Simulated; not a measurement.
# Be16B4, r2SCAN: a self-consistent calculation at fixed positions

Program: an electronic-structure code (development build), plane waves with its own PAW datasets. The cell is strained, with displaced atoms. It was generated, and needn't be a real material.

## Input

Lengths are in Å, energies in eV and positions fractional. Keys for the starting density, mixing and convergence are left out.

```yaml
crystal:
  lattice:
    - [6.925387, 0.000172, 0.015414]
    - [8.6e-05, 3.445673, 0.017458]
    - [0.016128, 0.036532, 7.147076]
  atoms:
    - { symbol: Be, position: [0.991023, 0.008787, 0.005002] }
    - { symbol: Be, position: [0.505985, 0.99999, 0.996495] }
    - { symbol: Be, position: [0.259445, 0.490035, 0.000376] }
    - { symbol: Be, position: [0.747678, 0.484245, 0.993722] }
    - { symbol: Be, position: [0.001291, 0.529082, 0.47879] }
    - { symbol: Be, position: [0.484304, 0.474338, 0.470832] }
    - { symbol: Be, position: [0.248838, 0.015138, 0.522552] }
    - { symbol: Be, position: [0.754631, 0.00983, 0.526703] }
    - { symbol: B, position: [0.00578, 0.500513, 0.165999] }
    - { symbol: B, position: [0.513212, 0.506458, 0.181557] }
    - { symbol: B, position: [0.250732, 0.011862, 0.826166] }
    - { symbol: B, position: [0.74666, 0.997286, 0.819469] }
    - { symbol: Be, position: [0.997906, 0.985573, 0.289421] }
    - { symbol: Be, position: [0.496043, 0.019283, 0.310019] }
    - { symbol: Be, position: [0.251628, 0.50787, 0.309707] }
    - { symbol: Be, position: [0.733689, 0.517923, 0.308033] }
    - { symbol: Be, position: [0.23964, 0.514659, 0.693362] }
    - { symbol: Be, position: [0.752437, 0.459507, 0.683195] }
    - { symbol: Be, position: [0.995005, 0.039924, 0.684385] }
    - { symbol: Be, position: [0.497527, 0.999329, 0.699978] }
kpoints:
  mp_grid: { grid: [3, 5, 3], shift: [0.0, 0.5, 0.0] }
magnetization:
  spin_polarized: false
scf:
  occupations: { method: methfessel_paxton, width: 0.0127 }
  lower_state_search: "off"
hamiltonian:
  pseudopotentials: { kind: paw }
  xc: r2scan
basis:
  ecutwfc: 500
```

## Result

- Free energy: -2118.5490 eV per cell, -105.9275 eV per atom (its zero depends on the PAW datasets)
- Energy extrapolated to zero smearing: -2118.5491 eV per cell
- Valence electrons: 44
- k-points at the start of the run: 23
- Spin: not polarised

Electrons near each atom are the smooth valence density's integral over a sphere (radii in Å: Be 1.31, B 1.15). The spheres may overlap, only waves up to 11 Å⁻¹ are summed, and the values aren't ionic charges.

| Atom | Electrons |
|---|---|
| Be 1 | 2.19 |
| Be 2 | 2.15 |
| Be 3 | 2.10 |
| Be 4 | 2.14 |
| Be 5 | 2.35 |
| Be 6 | 2.48 |
| Be 7 | 2.41 |
| Be 8 | 2.44 |
| B 9 | 3.04 |
| B 10 | 3.13 |
| B 11 | 3.03 |
| B 12 | 3.10 |
| Be 13 | 2.42 |
| Be 14 | 2.48 |
| Be 15 | 2.42 |
| Be 16 | 2.45 |
| Be 17 | 2.43 |
| Be 18 | 2.50 |
| Be 19 | 2.44 |
| Be 20 | 2.43 |

Long-wave Fourier components of the smooth valence density, as its integral over the cell times exp(-iG·r), in electrons:

| h k l | d, Å | Re | Im |
|---|---|---|---|
| 0 0 1 | 7.147 | 0.24 | 0.02 |
| 1 0 0 | 6.925 | -0.16 | 0.10 |
| 1 0 1 | 4.985 | 0.02 | 0.35 |
| 1 0 -1 | 4.962 | 0.14 | -0.05 |
| 0 0 2 | 3.573 | -2.73 | -0.22 |
| 2 0 0 | 3.463 | -0.01 | -0.29 |
| 0 1 0 | 3.446 | 0.02 | -0.59 |
| 1 0 2 | 3.181 | 0.60 | -0.95 |
| 1 0 -2 | 3.170 | 0.07 | 0.63 |
| 2 0 1 | 3.122 | -0.19 | -6.31 |
| 0 1 1 | 3.116 | 0.58 | 6.02 |
| 2 0 -1 | 3.111 | 0.55 | 5.74 |
| 0 1 -1 | 3.091 | -0.47 | -5.81 |
| 1 1 0 | 3.085 | 0.09 | 0.25 |

This state isn't known to be the ground state.
